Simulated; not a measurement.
# Tl3Se3As, HSE06: a self-consistent calculation at fixed positions

Program: an electronic-structure code (development build), plane waves with its own PAW datasets. The cell is strained, with displaced atoms. It was generated, and needn't be a real material.

## Input

Lengths are in Å, energies in eV and positions fractional. Keys for the starting density, mixing and convergence are left out.

```yaml
crystal:
  lattice:
    - [4.688436, 2.62397, 2.056551]
    - [-5.060566, 2.970039, 2.416192]
    - [0.11364, -5.613146, 2.259418]
  atoms:
    - { symbol: Tl, position: [0.17841, 0.229733, 0.586714] }
    - { symbol: Tl, position: [0.599993, 0.222735, 0.203052] }
    - { symbol: Tl, position: [0.216842, 0.589506, 0.241397] }
    - { symbol: Se, position: [0.658117, 0.615055, 0.044085] }
    - { symbol: Se, position: [0.049611, 0.663053, 0.660407] }
    - { symbol: Se, position: [0.639284, 0.02739, 0.644585] }
    - { symbol: As, position: [0.77465, 0.746517, 0.754006] }
kpoints:
  mp_grid: { grid: [2, 2, 2], shift: [0, 0, 0] }
magnetization:
  spin_polarized: false
scf:
  occupations: { method: fermi_dirac }
hamiltonian:
  pseudopotentials: { kind: paw }
  xc: hse06
basis:
  ecutwfc: 420
```

## Result

The hybrid ran on the mesh above. Its free energy and density were then corrected to a 4×4×4 mesh, by adding the change that a PBE run showed between the two meshes.

- Free energy: -55610.3742 eV per cell, -7944.3392 eV per atom (its zero depends on the PAW datasets)
- Valence electrons: 102
- k-points at the start of the run: 8
- Spin: not polarised

Electrons near each atom are the smooth valence density's integral over a sphere (radii in Å: Tl 1.40, Se 1.40, As 1.40). The spheres may overlap, only waves up to 11 Å⁻¹ are summed, and the values aren't ionic charges.

| Atom | Electrons |
|---|---|
| Tl 1 | 11.23 |
| Tl 2 | 11.21 |
| Tl 3 | 11.26 |
| Se 4 | 15.07 |
| Se 5 | 15.53 |
| Se 6 | 15.03 |
| As 7 | 14.72 |

Long-wave Fourier components of the smooth valence density, as the integral over the cell of the density times exp(-iG·r), in electrons:

| h k l | d, Å | Re | Im |
|---|---|---|---|
| 0 1 0 | 5.481 | -10.0 | 16.8 |
| 0 0 1 | 5.270 | -7.50 | 17.0 |
| 1 0 0 | 5.020 | -2.96 | 17.4 |
| 0 1 -1 | 5.005 | 1.63 | -4.50 |
| 1 -1 0 | 4.855 | 0.17 | -2.55 |
| 1 0 -1 | 4.705 | -1.03 | 0.01 |
| 1 -1 -1 | 3.596 | 12.5 | -15.3 |
| 1 -1 1 | 3.545 | 13.9 | 0.68 |
| 1 1 -1 | 3.544 | 16.1 | 9.46 |
| 0 1 1 | 3.183 | -26.8 | 19.1 |
| 1 1 0 | 3.108 | -20.2 | 20.0 |
| 1 0 1 | 3.068 | -22.2 | 24.1 |
| 0 2 -1 | 3.010 | 0.38 | 4.18 |
| 1 -2 0 | 2.991 | -13.7 | 1.21 |

This state isn't known to be the ground state.
